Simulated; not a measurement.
# BaHg, PBE: a self-consistent calculation at fixed positions

Program: an electronic-structure code (development build), plane waves with its own PAW datasets. The cell is a crystal's, with a point defect. It was generated, and needn't be a real material.

## Input

Lengths are in Å, energies in eV and positions fractional. Keys for the starting density, mixing and convergence are left out.

```yaml
crystal:
  lattice:
    - [-0.037227, 4.097266, -0.016434]
    - [4.162293, -0.037227, 0.00011]
    - [2.062333, 2.059737, -7.355971]
  atoms:
    - { symbol: Ba, position: [0.361798, 0.386323, 0.261879] }
    - { symbol: Hg, position: [0.968999, 0.990853, 0.979458] }
kpoints:
  mp_grid: { grid: [5, 5, 3], shift: [0.0, 0.5, 0.0] }
magnetization:
  spin_polarized: false
scf:
  occupations: { method: fermi_dirac }
  lower_state_search: "off"
hamiltonian:
  pseudopotentials: { kind: paw }
  xc: pbe
basis:
  ecutwfc: 420
```

## Result

- Free energy: -19762.9671 eV per cell, -9881.4835 eV per atom (its zero depends on the PAW datasets)
- Energy extrapolated to zero smearing: -19762.9270 eV per cell
- Valence electrons: 30
- k-points at the start of the run: 38
- Spin: not polarised

Electrons near each atom are the smooth valence density's integral over a sphere (radii in Å: Ba 1.40, Hg 1.40). The spheres may overlap, only waves up to 11 Å⁻¹ are summed, and the values aren't ionic charges.

| Atom | Electrons |
|---|---|
| Ba 1 | 7.34 |
| Hg 2 | 18.50 |

Long-wave Fourier components of the smooth valence density, as its integral over the cell times exp(-iG·r), in electrons:

| h k l | d, Å | Re | Im |
|---|---|---|---|
| 0 0 1 | 7.348 | 17.7 | -5.59 |
| 0 1 1 | 4.004 | 11.8 | 6.82 |
| 0 1 0 | 4.004 | 11.3 | -2.36 |
| 1 0 1 | 3.954 | 10.7 | 8.23 |
| 1 0 0 | 3.938 | 11.5 | -0.80 |
| 0 0 2 | 3.674 | 9.23 | 4.32 |
| 0 1 2 | 3.172 | 15.6 | 6.03 |
| 0 1 -1 | 3.171 | 15.7 | -3.52 |
| 1 0 2 | 3.155 | 14.5 | 8.11 |
| 1 0 -1 | 3.130 | 15.9 | -1.25 |
| 1 -1 0 | 2.946 | 15.4 | 2.19 |
| 1 1 1 | 2.894 | 14.4 | 4.31 |
| 1 -1 1 | 2.740 | 11.3 | 0.14 |
| 1 -1 -1 | 2.729 | 10.8 | 2.88 |

This state isn't known to be the ground state.
